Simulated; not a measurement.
# K4Au4S4, RPBE: a self-consistent calculation at fixed positions

Program: an electronic-structure code (development build), plane waves with its own PAW datasets. The cell is a slab in vacuum. It was generated, and needn't be a real material.

## Input

Lengths are in Å, energies in eV and positions fractional. Keys for the starting density, mixing and convergence are left out.

```yaml
crystal:
  lattice:
    - [5.066147, 0.0, 0.0]
    - [-0.09033, -6.506718, 0.0]
    - [0.0, 0.0, 25.58757075]
  atoms:
    - { symbol: K, position: [0.358196, 0.775108, 0.33219254] }
    - { symbol: K, position: [0.120473, 0.773664, 0.52763765] }
    - { symbol: K, position: [0.398297, 0.224893, 0.47032033] }
    - { symbol: K, position: [0.193385, 0.236296, 0.66780747] }
    - { symbol: Au, position: [0.898513, 0.946062, 0.40472729] }
    - { symbol: Au, position: [0.71215, 0.012203, 0.59750933] }
    - { symbol: Au, position: [0.829688, 0.54012, 0.39903514] }
    - { symbol: Au, position: [0.646065, 0.550453, 0.60746438] }
    - { symbol: S, position: [0.598374, 0.720164, 0.44837483] }
    - { symbol: S, position: [0.437774, 0.75351, 0.63730884] }
    - { symbol: S, position: [0.13231, 0.257452, 0.38644765] }
    - { symbol: S, position: [0.944743, 0.245297, 0.56400646] }
kpoints:
  mp_grid: { grid: [4, 3, 1], shift: [0.5, 0.0, 0.0] }
magnetization:
  spin_polarized: false
scf:
  occupations: { method: fermi_dirac }
  lower_state_search: "off"
hamiltonian:
  pseudopotentials: { kind: paw }
  xc: rpbe
efield:
  axis: 3
  dipole_correction: true
basis:
  ecutwfc: 420
```

## Result

- Free energy: -62448.1901 eV per cell, -5204.0158 eV per atom (its zero depends on the PAW datasets)
- Energy extrapolated to zero smearing: -62448.1844 eV per cell
- Valence electrons: 136
- k-points at the start of the run: 6
- Spin: not polarised

Electrons near each atom are the smooth valence density's integral over a sphere (radii in Å: K 1.40, Au 1.40, S 1.32). The spheres may overlap, only waves up to 11 Å⁻¹ are summed, and the values aren't ionic charges.

| Atom | Electrons |
|---|---|
| K 1 | 7.82 |
| K 2 | 7.85 |
| K 3 | 7.93 |
| K 4 | 7.83 |
| Au 5 | 17.96 |
| Au 6 | 18.16 |
| Au 7 | 18.15 |
| Au 8 | 18.37 |
| S 9 | 5.71 |
| S 10 | 6.37 |
| S 11 | 5.41 |
| S 12 | 5.63 |

Long-wave Fourier components of the smooth valence density, as its integral over the cell times exp(-iG·r), in electrons:

| h k l | d, Å | Re | Im |
|---|---|---|---|
| 0 0 1 | 25.588 | -107 | 1.80 |
| 0 0 2 | 12.794 | 38.5 | -1.02 |
| 0 0 3 | 8.529 | 27.4 | -2.45 |
| 0 1 0 | 6.507 | 3.61 | 13.7 |
| 0 0 4 | 6.397 | -59.5 | 6.16 |
| 0 1 1 | 6.306 | 5.93 | -10.0 |
| 0 1 -1 | 6.306 | -13.1 | -11.0 |
| 0 1 2 | 5.800 | -5.60 | 1.47 |
| 0 1 -2 | 5.800 | 12.9 | 4.38 |
| 0 1 3 | 5.173 | -3.63 | 7.39 |
| 0 1 -3 | 5.173 | -4.14 | 2.02 |
| 0 0 5 | 5.117 | 55.1 | -7.24 |
| 1 0 0 | 5.066 | 3.99 | 29.5 |
| 1 0 1 | 4.969 | -7.44 | -41.2 |

This state isn't known to be the ground state.
